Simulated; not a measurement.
# In2ZnTe4, PBE: a self-consistent calculation at fixed positions

Program: an electronic-structure code (development build), plane waves with its own PAW datasets. The cell is strained, with displaced atoms. It was generated, and needn't be a real material.

## Input

Lengths are in Å, energies in eV and positions fractional. Keys for the starting density, mixing and convergence are left out.

```yaml
crystal:
  lattice:
    - [0.015909, 6.040862, -0.013854]
    - [6.182422, 0.015909, -0.036166]
    - [3.13532, 3.042235, -6.205707]
  atoms:
    - { symbol: In, position: [0.446078, 0.465141, 0.01033] }
    - { symbol: In, position: [0.741848, 0.245584, 0.499469] }
    - { symbol: Zn, position: [0.993712, 0.018103, 0.977271] }
    - { symbol: Te, position: [0.415294, 0.372018, 0.764167] }
    - { symbol: Te, position: [0.627929, 0.119691, 0.238803] }
    - { symbol: Te, position: [0.897879, 0.880619, 0.742522] }
    - { symbol: Te, position: [0.187516, 0.620394, 0.238156] }
kpoints:
  mp_grid: { grid: [4, 3, 3], shift: [0.0, 0.5, 0.5] }
magnetization:
  spin_polarized: false
scf:
  occupations: { method: cold, width: 0.05 }
  lower_state_search: "off"
hamiltonian:
  pseudopotentials: { kind: paw }
  xc: pbe
basis:
  ecutwfc: 420
```

## Result

- Free energy: -42433.2205 eV per cell, -6061.8886 eV per atom (its zero depends on the PAW datasets)
- Energy extrapolated to zero smearing: -42433.2205 eV per cell
- Valence electrons: 102
- k-points at the start of the run: 19
- Spin: not polarised

Electrons near each atom are the smooth valence density's integral over a sphere (radii in Å: In 1.40, Zn 1.40, Te 1.40). The spheres may overlap, only waves up to 11 Å⁻¹ are summed, and the values aren't ionic charges.

| Atom | Electrons |
|---|---|
| In 1 | 12.07 |
| In 2 | 11.57 |
| Zn 3 | 11.19 |
| Te 4 | 14.51 |
| Te 5 | 14.23 |
| Te 6 | 14.19 |
| Te 7 | 14.29 |

Long-wave Fourier components of the smooth valence density, as its integral over the cell times exp(-iG·r), in electrons:

| h k l | d, Å | Re | Im |
|---|---|---|---|
| 0 0 1 | 6.180 | 13.2 | 0.81 |
| 0 1 1 | 5.555 | -1.18 | 8.60 |
| 0 1 0 | 5.503 | 0.89 | -14.6 |
| 1 0 1 | 5.437 | -5.07 | -9.32 |
| 1 0 0 | 5.418 | -4.98 | 5.94 |
| 1 1 1 | 4.332 | 8.76 | 7.50 |
| 1 -1 0 | 4.309 | 10.1 | 3.51 |
| 1 1 2 | 3.566 | 19.5 | -35.7 |
| 1 -1 -1 | 3.543 | 16.1 | -39.5 |
| 1 1 0 | 3.528 | 32.9 | 46.1 |
| 1 -1 1 | 3.527 | 33.6 | 44.7 |
| 0 1 2 | 3.447 | 2.45 | -9.13 |
| 1 0 2 | 3.411 | 4.75 | 8.44 |
| 0 1 -1 | 3.410 | -0.99 | 2.25 |

This state isn't known to be the ground state.
